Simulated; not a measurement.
# Sr3N, PBE: a self-consistent calculation at fixed positions

Program: an electronic-structure code (development build), plane waves with its own PAW datasets. The cell is disordered. It was generated, and needn't be a real material.

## Input

Lengths are in Å, energies in eV and positions fractional. Keys for the starting density, mixing and convergence are left out.

```yaml
crystal:
  lattice:
    - [5.364056, 0.117529, 0.376637]
    - [-0.022454, 4.417973, 0.503329]
    - [0.432448, 0.277197, 5.333041]
  atoms:
    - { symbol: Sr, position: [0.016255, 0.76035, 0.939228] }
    - { symbol: Sr, position: [0.429728, 0.850743, 0.38088] }
    - { symbol: Sr, position: [0.878902, 0.322885, 0.503579] }
    - { symbol: "N", position: [0.271088, 0.244494, 0.010305] }
kpoints:
  mp_grid: { grid: [4, 4, 4], shift: [0.0, 0.0, 0.0] }
magnetization:
  spin_polarized: false
scf:
  occupations: { method: fermi_dirac }
  lower_state_search: "off"
hamiltonian:
  pseudopotentials: { kind: paw }
  xc: pbe
basis:
  ecutwfc: 420
```

## Result

- Free energy: -11014.3712 eV per cell, -2753.5928 eV per atom (its zero depends on the PAW datasets)
- Energy extrapolated to zero smearing: -11014.3170 eV per cell
- Valence electrons: 35
- k-points at the start of the run: 36
- Spin: not polarised

Electrons near each atom are the smooth valence density's integral over a sphere (radii in Å: Sr 1.40, N 1.02). The spheres may overlap, only waves up to 11 Å⁻¹ are summed, and the values aren't ionic charges.

| Atom | Electrons |
|---|---|
| Sr 1 | 8.14 |
| Sr 2 | 8.10 |
| Sr 3 | 8.10 |
| N 4 | 4.44 |

Long-wave Fourier components of the smooth valence density, as its integral over the cell times exp(-iG·r), in electrons:

| h k l | d, Å | Re | Im |
|---|---|---|---|
| 1 0 0 | 5.317 | 5.49 | -3.45 |
| 0 0 1 | 5.226 | -1.25 | -2.45 |
| 0 1 0 | 4.387 | 1.63 | 1.69 |
| 1 0 1 | 4.041 | 2.77 | -0.97 |
| 0 1 1 | 3.665 | 1.32 | 0.57 |
| 1 0 -1 | 3.477 | 5.63 | -11.9 |
| 1 -1 0 | 3.384 | -5.77 | -1.70 |
| 1 1 0 | 3.383 | -2.39 | -4.43 |
| 1 1 1 | 3.177 | -8.57 | 14.2 |
| 0 1 -1 | 3.120 | -0.37 | 4.09 |
| 1 -1 -1 | 2.880 | 7.00 | -9.87 |
| 1 -1 1 | 2.803 | 12.5 | -5.23 |
| 2 0 0 | 2.658 | 3.77 | 6.98 |
| 0 0 2 | 2.613 | 9.93 | 5.97 |

This state isn't known to be the ground state.
